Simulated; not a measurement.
# B2I2Pd6, a composed functional: a self-consistent calculation at fixed positions

Program: an electronic-structure code (development build), plane waves with its own PAW datasets. The cell is a slab in vacuum. It was generated, and needn't be a real material.

## Input

Lengths are in Å, energies in eV and positions fractional. Keys for the starting density, mixing and convergence are left out.

```yaml
crystal:
  lattice:
    - [4.330268, 0.0, 0.0]
    - [0.021194, -6.158631, 0.0]
    - [0.0, 0.0, 13.468763]
  atoms:
    - { symbol: B, position: [0.462663, 0.347231, 0.036972] }
    - { symbol: B, position: [0.512505, 0.921116, 0.275763] }
    - { symbol: I, position: [0.972633, 0.846213, 0.075222] }
    - { symbol: I, position: [0.002195, 0.34516, 0.283508] }
    - { symbol: Pd, position: [0.470894, 0.064453, 0.167318] }
    - { symbol: Pd, position: [0.486716, 0.610927, 0.388765] }
    - { symbol: Pd, position: [0.444533, 0.619215, 0.170763] }
    - { symbol: Pd, position: [0.482063, 0.124407, 0.412735] }
    - { symbol: Pd, position: [0.023897, 0.4102, 0.061788] }
    - { symbol: Pd, position: [0.96508, 0.842844, 0.274744] }
kpoints:
  mp_grid: { grid: [4, 3, 1], shift: [0.5, 0.0, 0.0] }
magnetization:
  spin_polarized: false
scf:
  occupations: { method: fermi_dirac, width: 0.0134 }
  lower_state_search: "off"
hamiltonian:
  pseudopotentials: { kind: paw }
  xc: { exchange: r2scan, correlation: pbe }
basis:
  ecutwfc: 500
```

## Result

- Free energy: -57273.0941 eV per cell, -5727.3094 eV per atom (its zero depends on the PAW datasets)
- Energy extrapolated to zero smearing: -57273.0901 eV per cell
- Valence electrons: 148
- k-points at the start of the run: 6
- Spin: not polarised

Electrons near each atom are the smooth valence density's integral over a sphere (radii in Å: B 1.15, I 1.40, Pd 1.40). The spheres may overlap, only waves up to 11 Å⁻¹ are summed, and the values aren't ionic charges.

| Atom | Electrons |
|---|---|
| B 1 | 2.48 |
| B 2 | 3.57 |
| I 3 | 15.16 |
| I 4 | 15.02 |
| Pd 5 | 17.66 |
| Pd 6 | 17.08 |
| Pd 7 | 17.35 |
| Pd 8 | 17.08 |
| Pd 9 | 17.37 |
| Pd 10 | 17.42 |

Long-wave Fourier components of the smooth valence density, as its integral over the cell times exp(-iG·r), in electrons:

| h k l | d, Å | Re | Im |
|---|---|---|---|
| 0 0 1 | 13.469 | 15.7 | -102 |
| 0 0 2 | 6.734 | -16.0 | -9.73 |
| 0 1 0 | 6.159 | -1.77 | 7.67 |
| 0 1 1 | 5.601 | 4.05 | 3.21 |
| 0 1 -1 | 5.601 | -14.1 | 6.38 |
| 0 1 2 | 4.545 | -0.08 | -10.2 |
| 0 1 -2 | 4.545 | -12.6 | -7.89 |
| 0 0 3 | 4.490 | 4.05 | -28.2 |
| 1 0 0 | 4.330 | -6.54 | -7.70 |
| 1 0 1 | 4.122 | 22.3 | 3.47 |
| 1 0 -1 | 4.122 | 32.2 | -8.08 |
| 1 0 2 | 3.642 | -5.75 | -13.4 |
| 1 0 -2 | 3.642 | 2.89 | 12.2 |
| 0 1 3 | 3.628 | -14.2 | 2.76 |

This state isn't known to be the ground state.
